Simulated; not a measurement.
# GdSb, PBE: a self-consistent calculation at fixed positions

Program: an electronic-structure code (development build), plane waves with its own PAW datasets. The cell matches entry 9008639 of the Crystallography Open Database, at 1.009 times its volume per atom.

## Input

Lengths are in Å, energies in eV and positions fractional. Keys for the starting density, mixing and convergence are left out.

```yaml
crystal:
  lattice:
    - [0.0, 3.117442, 3.117442]
    - [3.117442, 0.0, 3.117442]
    - [3.117442, 3.117442, 0.0]
  atoms:
    - { symbol: Gd, position: [0.0, 0.0, 0.0] }
    - { symbol: Sb, position: [0.5, 0.5, 0.5] }
kpoints:
  mp_grid: { grid: [5, 5, 5], shift: [0.0, 0.0, 0.0] }
magnetization:
  spin_polarized: false
scf:
  occupations: { method: fermi_dirac }
  lower_state_search: "off"
hamiltonian:
  pseudopotentials: { kind: paw }
  xc: pbe
basis:
  ecutwfc: 420
```

## Result

- Free energy: -15811.8410 eV per cell, -7905.9205 eV per atom (its zero depends on the PAW datasets)
- Energy extrapolated to zero smearing: -15811.4095 eV per cell
- Valence electrons: 33
- k-points at the start of the run: 10
- Spin: not polarised

Electrons near each atom are the smooth valence density's integral over a sphere (radii in Å: Gd 1.40, Sb 1.40). The spheres may overlap, only waves up to 11 Å⁻¹ are summed, and the values aren't ionic charges.

| Atom | Electrons |
|---|---|
| Gd 1 | 15.82 |
| Sb 2 | 13.27 |

Long-wave Fourier components of the smooth valence density, as its integral over the cell times exp(-iG·r), in electrons:

| h k l | d, Å | Re | Im |
|---|---|---|---|
| 0 1 0 | 3.600 | 1.79 | 0.00 |
| 1 0 0 | 3.600 | 1.79 | 0.00 |
| 1 1 1 | 3.600 | 1.79 | 0.00 |
| 0 0 1 | 3.600 | 1.79 | 0.00 |
| 0 1 1 | 3.117 | 20.0 | 0.00 |
| 1 0 1 | 3.117 | 20.0 | 0.00 |
| 1 1 0 | 3.117 | 20.0 | 0.00 |
| 1 2 1 | 2.204 | 14.1 | 0.00 |
| 2 1 1 | 2.204 | 14.1 | 0.00 |
| 0 1 -1 | 2.204 | 14.1 | 0.00 |
| 1 0 -1 | 2.204 | 14.1 | 0.00 |
| 1 1 2 | 2.204 | 14.1 | 0.00 |
| 1 -1 0 | 2.204 | 14.1 | 0.00 |
| 0 2 1 | 1.880 | 0.66 | 0.00 |

This state isn't known to be the ground state.
